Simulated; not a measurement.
# FeSnCu2S4, r2SCAN: a self-consistent calculation at fixed positions

Program: an electronic-structure code (development build), plane waves with its own PAW datasets. The cell is strained, with displaced atoms. It was generated, and needn't be a real material.

## Input

Lengths are in Å, energies in eV and positions fractional. Keys for the starting density, mixing and convergence are left out.

```yaml
crystal:
  lattice:
    - [-0.005194, 5.457495, -0.013075]
    - [5.474961, -0.005194, 0.057851]
    - [2.678066, 2.738992, -5.294121]
  atoms:
    - { symbol: Fe, position: [0.942309, 0.976828, 0.054734] }
    - { symbol: Sn, position: [0.504312, 0.482328, 0.002625] }
    - { symbol: Cu, position: [0.26132, 0.746446, 0.504137] }
    - { symbol: Cu, position: [0.719459, 0.215777, 0.513365] }
    - { symbol: S, position: [0.312915, 0.387605, 0.780592] }
    - { symbol: S, position: [0.618588, 0.151394, 0.294967] }
    - { symbol: S, position: [0.849461, 0.906067, 0.727294] }
    - { symbol: S, position: [0.0954, 0.564173, 0.324814] }
kpoints:
  mp_grid: { grid: [4, 4, 4], shift: [0.0, 0.5, 0.5] }
magnetization:
  spin_polarized: false
scf:
  occupations: { method: fermi_dirac }
  lower_state_search: "off"
hamiltonian:
  pseudopotentials: { kind: paw }
  xc: r2scan
basis:
  ecutwfc: 500
```

## Result

- Free energy: -27409.5834 eV per cell, -3426.1979 eV per atom (its zero depends on the PAW datasets)
- Energy extrapolated to zero smearing: -27409.5211 eV per cell
- Valence electrons: 92
- k-points at the start of the run: 32
- Spin: not polarised

Electrons near each atom are the smooth valence density's integral over a sphere (radii in Å: Fe 1.40, Sn 1.40, Cu 1.40, S 1.32). The spheres may overlap, only waves up to 11 Å⁻¹ are summed, and the values aren't ionic charges.

| Atom | Electrons |
|---|---|
| Fe 1 | 15.22 |
| Sn 2 | 12.43 |
| Cu 3 | 18.72 |
| Cu 4 | 19.43 |
| S 5 | 5.49 |
| S 6 | 5.95 |
| S 7 | 5.53 |
| S 8 | 5.42 |

Long-wave Fourier components of the smooth valence density, as the integral over the cell of the density times exp(-iG·r), in electrons:

| h k l | d, Å | Re | Im |
|---|---|---|---|
| 0 0 1 | 5.316 | -13.0 | -2.51 |
| 0 1 0 | 4.909 | 4.87 | -1.11 |
| 1 0 1 | 4.864 | 6.06 | 0.53 |
| 1 0 0 | 4.846 | -1.10 | 4.86 |
| 0 1 1 | 4.825 | -1.12 | -3.10 |
| 1 -1 0 | 3.868 | -10.4 | 6.29 |
| 1 1 1 | 3.861 | -9.11 | -3.13 |
| 1 -1 1 | 3.155 | 49.3 | 4.35 |
| 1 1 0 | 3.141 | 45.1 | 22.3 |
| 1 1 2 | 3.107 | 46.5 | -9.91 |
| 1 -1 -1 | 3.101 | 51.9 | -4.98 |
| 0 1 -1 | 3.004 | -0.56 | 2.29 |
| 1 0 2 | 2.979 | 2.14 | -3.54 |
| 1 0 -1 | 2.966 | 3.79 | 7.04 |

This state isn't known to be the ground state. Spin polarisation was switched off, and a magnetic state may lie much lower.
